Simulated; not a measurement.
# F8Ba2Cu2, a composed functional: a self-consistent calculation at fixed positions

Program: an electronic-structure code (development build), plane waves with its own PAW datasets. The cell is a slab in vacuum. It was generated, and needn't be a real material.

## Input

Lengths are in Å, energies in eV and positions fractional. Keys for the starting density, mixing and convergence are left out.

```yaml
crystal:
  lattice:
    - [8.945754, 0.0, 0.0]
    - [-1.112524, 4.288262, 0.0]
    - [0.0, 0.0, 16.779481]
  atoms:
    - { symbol: F, position: [0.869094, 0.940266, 0.173133] }
    - { symbol: F, position: [0.520619, 0.720118, 0.237734] }
    - { symbol: F, position: [0.717103, 0.320175, 0.219686] }
    - { symbol: F, position: [0.862115, 0.436743, 0.07839] }
    - { symbol: F, position: [0.345267, 0.682583, 0.03699] }
    - { symbol: F, position: [0.277563, 0.097135, 0.217004] }
    - { symbol: F, position: [0.110495, 0.521463, 0.149203] }
    - { symbol: F, position: [0.52585, 0.217062, 0.097395] }
    - { symbol: Ba, position: [0.657027, 0.825199, 0.0439] }
    - { symbol: Ba, position: [0.206353, 0.122992, 0.061214] }
    - { symbol: Cu, position: [0.917308, 0.436856, 0.190107] }
    - { symbol: Cu, position: [0.5043, 0.24187, 0.219156] }
kpoints:
  mp_grid: { grid: [2, 4, 1], shift: [0.0, 0.5, 0.0] }
magnetization:
  spin_polarized: false
scf:
  occupations: { method: fermi_dirac, width: 0.141 }
  lower_state_search: "off"
hamiltonian:
  pseudopotentials: { kind: paw }
  xc: { exchange: r2scan, correlation: pbe }
basis:
  ecutwfc: 500
```

## Result

- Free energy: -31673.6752 eV per cell, -2639.4729 eV per atom (its zero depends on the PAW datasets)
- Energy extrapolated to zero smearing: -31673.5397 eV per cell
- Valence electrons: 114
- k-points at the start of the run: 4
- Spin: not polarised

Electrons near each atom are the smooth valence density's integral over a sphere (radii in Å: F 0.96, Ba 1.40, Cu 1.40). The spheres may overlap, only waves up to 11 Å⁻¹ are summed, and the values aren't ionic charges.

| Atom | Electrons |
|---|---|
| F 1 | 6.68 |
| F 2 | 6.65 |
| F 3 | 6.79 |
| F 4 | 6.74 |
| F 5 | 6.75 |
| F 6 | 6.69 |
| F 7 | 6.77 |
| F 8 | 6.76 |
| Ba 9 | 7.27 |
| Ba 10 | 7.32 |
| Cu 11 | 19.02 |
| Cu 12 | 18.51 |

Long-wave Fourier components of the smooth valence density, as the integral over the cell of the density times exp(-iG·r), in electrons:

| h k l | d, Å | Re | Im |
|---|---|---|---|
| 0 0 1 | 16.779 | 57.6 | -83.8 |
| 1 0 0 | 8.659 | -10.5 | 10.4 |
| 0 0 2 | 8.390 | -30.3 | -63.6 |
| 1 0 1 | 7.695 | 10.1 | 9.40 |
| 1 0 -1 | 7.695 | -12.3 | -4.92 |
| 1 0 2 | 6.025 | 11.8 | -16.2 |
| 1 0 -2 | 6.025 | -2.48 | -5.28 |
| 0 0 3 | 5.593 | -35.4 | 8.85 |
| 1 0 3 | 4.698 | -18.3 | -23.1 |
| 1 0 -3 | 4.698 | -6.88 | 0.56 |
| 2 0 0 | 4.330 | 15.0 | 13.5 |
| 1 -1 0 | 4.296 | -21.2 | -16.7 |
| 0 1 0 | 4.288 | -13.9 | -24.0 |
| 0 0 4 | 4.195 | 19.3 | 22.3 |

This state isn't known to be the ground state.
